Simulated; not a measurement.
# Dy2Ru2As2O2, r2SCAN: a self-consistent calculation at fixed positions

Program: an electronic-structure code (development build), plane waves with its own PAW datasets. The cell is strained, with displaced atoms. It was generated, and needn't be a real material.

## Input

Lengths are in Å, energies in eV and positions fractional. Keys for the starting density, mixing and convergence are left out.

```yaml
crystal:
  lattice:
    - [3.967287, -0.021071, -0.035959]
    - [-0.021006, 4.027433, 0.01699]
    - [-0.071597, 0.033934, 7.938062]
  atoms:
    - { symbol: Dy, position: [0.232152, 0.223817, 0.113321] }
    - { symbol: Dy, position: [0.726404, 0.776945, 0.891216] }
    - { symbol: Ru, position: [0.72428, 0.273554, 0.485896] }
    - { symbol: Ru, position: [0.236372, 0.722566, 0.49986] }
    - { symbol: As, position: [0.241321, 0.279831, 0.647945] }
    - { symbol: As, position: [0.762017, 0.755374, 0.325458] }
    - { symbol: O, position: [0.733769, 0.273206, 0.981901] }
    - { symbol: O, position: [0.269337, 0.739083, 0.017341] }
kpoints:
  mp_grid: { grid: [5, 5, 3], shift: [0.5, 0.0, 0.5] }
magnetization:
  spin_polarized: false
scf:
  occupations: { method: gaussian, width: 0.0277 }
  lower_state_search: standard
hamiltonian:
  pseudopotentials: { kind: paw }
  xc: r2scan
basis:
  ecutwfc: 500
```

## Result

- Free energy: -43883.0614 eV per cell, -5485.3827 eV per atom (its zero depends on the PAW datasets)
- Energy extrapolated to zero smearing: -43883.0535 eV per cell
- Valence electrons: 114
- k-points at the start of the run: 38
- Spin: not polarised

Electrons near each atom are the smooth valence density's integral over a sphere (radii in Å: Dy 1.40, Ru 1.40, As 1.40, O 0.95). The spheres may overlap, only waves up to 11 Å⁻¹ are summed, and the values aren't ionic charges.

| Atom | Electrons |
|---|---|
| Dy 1 | 18.08 |
| Dy 2 | 18.14 |
| Ru 3 | 15.59 |
| Ru 4 | 15.70 |
| As 5 | 14.90 |
| As 6 | 14.64 |
| O 7 | 5.83 |
| O 8 | 5.84 |

Long-wave Fourier components of the smooth valence density, as its integral over the cell times exp(-iG·r), in electrons:

| h k l | d, Å | Re | Im |
|---|---|---|---|
| 0 0 1 | 7.937 | -4.68 | -2.94 |
| 0 1 0 | 4.027 | -1.80 | 0.18 |
| 0 0 2 | 3.968 | 28.7 | 0.29 |
| 1 0 0 | 3.967 | -1.07 | -0.17 |
| 0 1 1 | 3.603 | 8.22 | -0.15 |
| 0 1 -1 | 3.579 | 6.17 | 3.67 |
| 1 0 -1 | 3.574 | -2.20 | 4.39 |
| 1 0 1 | 3.523 | -0.69 | -0.47 |
| 1 -1 0 | 2.841 | 16.2 | 2.81 |
| 0 1 2 | 2.838 | -39.9 | -0.42 |
| 1 0 -2 | 2.831 | 41.9 | 0.81 |
| 0 1 -2 | 2.815 | 34.0 | -3.79 |
| 1 1 0 | 2.811 | -16.0 | 1.40 |
| 1 0 2 | 2.780 | -46.0 | -5.64 |

This state isn't known to be the ground state.
